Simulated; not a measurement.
# Ga2Dy2, PBE +U: a self-consistent calculation at fixed positions

Program: an electronic-structure code (development build), plane waves with its own PAW datasets. The cell matches entry 2310272 of the Crystallography Open Database, at 0.991 times its volume per atom.

## Input

Lengths are in Å, energies in eV and positions fractional. Keys for the starting density, mixing and convergence are left out.

```yaml
crystal:
  lattice:
    - [2.14347567, 5.47782656, 0.0]
    - [2.14347567, -5.47782656, 0.0]
    - [0.0, 0.0, -4.0546584]
  atoms:
    - { symbol: Ga, position: [0.426, 0.574, 0.75], spin: 0.0 }
    - { symbol: Ga, position: [0.574, 0.426, 0.25], spin: 0.0 }
    - { symbol: Dy, position: [0.14, 0.86, 0.75], spin: 5.0 }
    - { symbol: Dy, position: [0.86, 0.14, 0.25], spin: 5.0 }
kpoints:
  mp_grid: { grid: [5, 5, 5], shift: [0.5, 0.5, 0.5] }
magnetization:
  spin_polarized: true
scf:
  occupations: { method: methfessel_paxton, width: 0.0468 }
hamiltonian:
  pseudopotentials: { kind: paw }
  xc: pbe
  hubbard:
    projectors: all-electron-ortho-atomic
    sites: [{ species: Dy, l: f, u_eff: 4.93 }]
basis:
  ecutwfc: 420
```

## Result

- Free energy: -28778.0227 eV per cell, -7194.5057 eV per atom (its zero depends on the PAW datasets)
- Energy extrapolated to zero smearing: -28778.0227 eV per cell
- Valence electrons: 66
- k-points at the start of the run: 63 (the crystal's symmetry wasn't imposed)
- Spin: collinear
- Total spin moment of the cell: about 10.9 μB

Electrons near each atom are the smooth valence density's integral over a sphere (radii in Å: Ga 1.40, Dy 1.40). The spheres may overlap, only waves up to 11 Å⁻¹ are summed, and the values aren't ionic charges. The spin moments are the program's own, from other spheres that don't overlap.

| Atom | Electrons | Spin moment, μB |
|---|---|---|
| Ga 1 | 12.24 | -0.01 |
| Ga 2 | 12.24 | -0.01 |
| Dy 3 | 17.68 | 5.16 |
| Dy 4 | 17.68 | 5.16 |

Long-wave Fourier components of the smooth valence density, as its integral over the cell times exp(-iG·r), in electrons:

| h k l | d, Å | Re | Im |
|---|---|---|---|
| 1 -1 0 | 5.478 | 7.47 | 0.00 |
| 0 1 0 | 3.992 | 0.27 | 0.00 |
| 1 0 0 | 3.992 | 0.27 | 0.00 |
| 1 -1 1 | 3.259 | 10.5 | 0.00 |
| 1 -1 -1 | 3.259 | -10.5 | 0.00 |
| 0 1 1 | 2.845 | -26.4 | 0.00 |
| 0 1 -1 | 2.845 | 26.4 | 0.00 |
| 1 0 1 | 2.845 | 26.4 | 0.00 |
| 1 0 -1 | 2.845 | -26.4 | 0.00 |
| 1 -2 0 | 2.780 | -23.6 | 0.00 |
| 2 -1 0 | 2.780 | -23.6 | 0.00 |
| 2 -2 0 | 2.739 | -26.6 | 0.00 |
| 1 -2 1 | 2.293 | 24.5 | -0.01 |
| 1 -2 -1 | 2.293 | -24.5 | -0.01 |

This state isn't known to be the ground state. An open f shell has many self-consistent states, and a run often ends in a higher one.
